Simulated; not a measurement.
# CH4, r2SCAN: a self-consistent calculation at fixed positions

Program: an electronic-structure code (development build), plane waves with its own PAW datasets. The system is an isolated atom, molecule or cluster in a periodic box.

## Input

Lengths are in Å, energies in eV and positions fractional. Keys for the starting density, mixing and convergence are left out.

```yaml
crystal:
  lattice:
    - [9.529895, 0.0, 0.0]
    - [0.0, 9.424653, 0.0]
    - [0.0, 0.0, 9.373238]
  atoms:
    - { symbol: C, position: [0.495363502, 0.498889957, 0.486353903] }
    - { symbol: H, position: [0.592856466, 0.529050426, 0.472755039] }
    - { symbol: H, position: [0.463641468, 0.411689962, 0.413948217] }
    - { symbol: H, position: [0.452146261, 0.474153558, 0.586051783] }
    - { symbol: H, position: [0.407143534, 0.588310038, 0.454662478] }
kpoints:
  mp_grid: { grid: [1, 1, 1], shift: [0.0, 0.0, 0.0] }
magnetization:
  spin_polarized: false
scf:
  occupations: { method: fixed }
  lower_state_search: "off"
hamiltonian:
  pseudopotentials: { kind: paw }
  xc: r2scan
basis:
  ecutwfc: 500
```

## Result

- Free energy: -315.9954 eV per cell, -63.1991 eV per atom (its zero depends on the PAW datasets)
- Valence electrons: 8
- k-points at the start of the run: 1
- Spin: not polarised

Electrons near each atom are the smooth valence density's integral over a sphere (radii in Å: C 1.06, H 0.66). The spheres may overlap, only waves up to 11 Å⁻¹ are summed, and the values aren't ionic charges.

| Atom | Electrons |
|---|---|
| C 1 | 4.62 |
| H 2 | 1.02 |
| H 3 | 0.86 |
| H 4 | 0.93 |
| H 5 | 0.73 |

Long-wave Fourier components of the smooth valence density, as its integral over the cell times exp(-iG·r), in electrons:

| h k l | d, Å | Re | Im |
|---|---|---|---|
| 1 0 0 | 9.530 | -7.27 | -0.60 |
| 0 1 0 | 9.425 | -7.30 | 0.00 |
| 0 0 1 | 9.373 | -7.28 | -0.76 |
| 1 1 0 | 6.701 | 6.68 | 0.56 |
| 1 -1 0 | 6.701 | 6.61 | 0.40 |
| 1 0 1 | 6.683 | 6.57 | 1.17 |
| 1 0 -1 | 6.683 | 6.66 | -0.17 |
| 0 1 1 | 6.646 | 6.65 | 0.57 |
| 0 1 -1 | 6.646 | 6.66 | -0.68 |
| 1 1 1 | 5.451 | -6.06 | -0.99 |
| 1 1 -1 | 5.451 | -6.14 | 0.16 |
| 1 -1 1 | 5.451 | -6.03 | -0.90 |
| 1 -1 -1 | 5.451 | -6.02 | 0.15 |
| 2 0 0 | 4.765 | 5.45 | 1.01 |

This state isn't known to be the ground state.
